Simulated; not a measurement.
# Y6Al2N6, PBE: a self-consistent calculation at fixed positions

Program: an electronic-structure code (development build), plane waves with its own PAW datasets. The cell is a known structure type with other elements put in, then strained and with its atoms displaced. It was generated, and needn't be a real material.

## Input

Lengths are in Å, energies in eV and positions fractional. Keys for the starting density, mixing and convergence are left out.

```yaml
crystal:
  lattice:
    - [7.393156, -0.037699, 0.022614]
    - [-0.019128, 3.607653, 0.007214]
    - [0.032054, 0.020154, 10.011103]
  atoms:
    - { symbol: "Y", position: [0.498156, 0.474161, 0.201253] }
    - { symbol: "Y", position: [0.996729, 0.514111, 0.199962] }
    - { symbol: "Y", position: [0.995652, 0.537706, 0.800003] }
    - { symbol: "Y", position: [0.522993, 0.518581, 0.804043] }
    - { symbol: "Y", position: [0.237755, 0.992415, 0.452249] }
    - { symbol: "Y", position: [0.748591, 0.992312, 0.544145] }
    - { symbol: Al, position: [0.250472, 0.994589, 0.006628] }
    - { symbol: Al, position: [0.750535, 0.022661, 0.997021] }
    - { symbol: "N", position: [0.492746, 0.505787, 0.56533] }
    - { symbol: "N", position: [0.995799, 0.484923, 0.564733] }
    - { symbol: "N", position: [0.994774, 0.486197, 0.441156] }
    - { symbol: "N", position: [0.519699, 0.491212, 0.45004] }
    - { symbol: "N", position: [0.259812, 0.982146, 0.213202] }
    - { symbol: "N", position: [0.756219, 0.992537, 0.778872] }
kpoints:
  mp_grid: { grid: [3, 5, 2], shift: [0.5, 0.5, 0.0] }
magnetization:
  spin_polarized: false
scf:
  occupations: { method: fermi_dirac }
  lower_state_search: "off"
hamiltonian:
  pseudopotentials: { kind: paw }
  xc: pbe
basis:
  ecutwfc: 420
```

## Result

- Free energy: -26481.7128 eV per cell, -1891.5509 eV per atom (its zero depends on the PAW datasets)
- Energy extrapolated to zero smearing: -26481.6119 eV per cell
- Valence electrons: 102
- k-points at the start of the run: 16
- Spin: not polarised

Electrons near each atom are the smooth valence density's integral over a sphere (radii in Å: Y 1.40, Al 1.40, N 1.02). The spheres may overlap, only waves up to 11 Å⁻¹ are summed, and the values aren't ionic charges.

| Atom | Electrons |
|---|---|
| Y 1 | 8.83 |
| Y 2 | 8.82 |
| Y 3 | 8.86 |
| Y 4 | 8.88 |
| Y 5 | 8.87 |
| Y 6 | 8.91 |
| Al 7 | 2.02 |
| Al 8 | 1.98 |
| N 9 | 5.61 |
| N 10 | 5.45 |
| N 11 | 5.44 |
| N 12 | 5.60 |
| N 13 | 4.75 |
| N 14 | 4.77 |

Long-wave Fourier components of the smooth valence density, as its integral over the cell times exp(-iG·r), in electrons:

| h k l | d, Å | Re | Im |
|---|---|---|---|
| 0 0 1 | 10.011 | -17.3 | 0.27 |
| 1 0 0 | 7.393 | 0.71 | 2.41 |
| 1 0 1 | 5.965 | -15.9 | -0.25 |
| 1 0 -1 | 5.929 | 14.4 | -0.52 |
| 0 0 2 | 5.005 | -4.63 | -0.60 |
| 1 0 2 | 4.157 | 3.28 | 0.05 |
| 1 0 -2 | 4.133 | -3.11 | -1.07 |
| 2 0 0 | 3.696 | 18.0 | -1.52 |
| 0 1 0 | 3.607 | -17.8 | 2.14 |
| 2 0 1 | 3.475 | 3.55 | 1.26 |
| 2 0 -1 | 3.461 | 1.15 | 0.70 |
| 0 1 1 | 3.398 | -4.46 | 0.29 |
| 0 1 -1 | 3.389 | 0.10 | 1.14 |
| 0 0 3 | 3.337 | -34.8 | 0.43 |

This state isn't known to be the ground state.
